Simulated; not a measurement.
# N2CeSr, a composed functional: a self-consistent calculation at fixed positions

Program: an electronic-structure code (development build), plane waves with its own PAW datasets. The cell is strained, with displaced atoms. It was generated, and needn't be a real material.

## Input

Lengths are in Å, energies in eV and positions fractional. Keys for the starting density, mixing and convergence are left out.

```yaml
crystal:
  lattice:
    - [1.834462, 3.177312, -0.018124]
    - [-1.842376, 3.181881, -0.006608]
    - [-1.858771, 1.038546, 6.113287]
  atoms:
    - { symbol: "N", position: [0.226745, 0.522244, 0.687499] }
    - { symbol: "N", position: [0.781517, 0.471834, 0.295448] }
    - { symbol: Ce, position: [0.473348, 0.008972, 0.494293], spin: 1.0 }
    - { symbol: Sr, position: [0.996784, 0.023117, 0.985942] }
kpoints:
  mp_grid: { grid: [4, 4, 2], shift: [0, 0, 0] }
magnetization:
  spin_polarized: true
scf:
  occupations: { method: fermi_dirac }
hamiltonian:
  pseudopotentials: { kind: paw }
  xc:
    exchange: pbe
    correlation: pbe
    exx: [{ coeff: 0.315, omega: 0.617 }, { coeff: 0.13 }]
basis:
  ecutwfc: 420
```

## Result

The hybrid ran on the mesh above. Its free energy and density were then corrected to a 6×6×3 mesh, by adding the change that a PBE run showed between the two meshes.

- Free energy: -10898.4338 eV per cell, -2724.6085 eV per atom (its zero depends on the PAW datasets)
- Valence electrons: 32
- k-points at the start of the run: 20
- Spin: collinear, with every site's spin moment under 0.01 μB

Electrons near each atom are the smooth valence density's integral over a sphere (radii in Å: N 1.02, Ce 1.40, Sr 1.40). The spheres may overlap, only waves up to 11 Å⁻¹ are summed, and the values aren't ionic charges.

| Atom | Electrons |
|---|---|
| N 1 | 4.79 |
| N 2 | 4.77 |
| Ce 3 | 9.34 |
| Sr 4 | 8.07 |

Long-wave Fourier components of the smooth valence density, as its integral over the cell times exp(-iG·r), in electrons:

| h k l | d, Å | Re | Im |
|---|---|---|---|
| 0 0 1 | 6.111 | -4.49 | 0.19 |
| 0 1 1 | 3.140 | 1.47 | -0.09 |
| 1 1 0 | 3.137 | 0.02 | -1.14 |
| 1 0 0 | 3.128 | 1.49 | -0.75 |
| 0 0 2 | 3.056 | 3.62 | 0.55 |
| 1 0 -1 | 3.013 | 2.13 | 0.85 |
| 0 1 0 | 3.008 | 2.08 | -1.07 |
| 1 1 1 | 2.997 | 2.41 | 0.18 |
| 1 1 -1 | 2.622 | 13.1 | -0.93 |
| 0 1 2 | 2.618 | 12.7 | 0.86 |
| 1 0 1 | 2.601 | 12.5 | 1.23 |
| 1 0 -2 | 2.413 | 3.25 | -1.16 |
| 0 1 -1 | 2.403 | 3.17 | -0.61 |
| 1 1 2 | 2.393 | 4.15 | 0.01 |

This state isn't known to be the ground state. An open f shell has many self-consistent states, and a run often ends in a higher one.
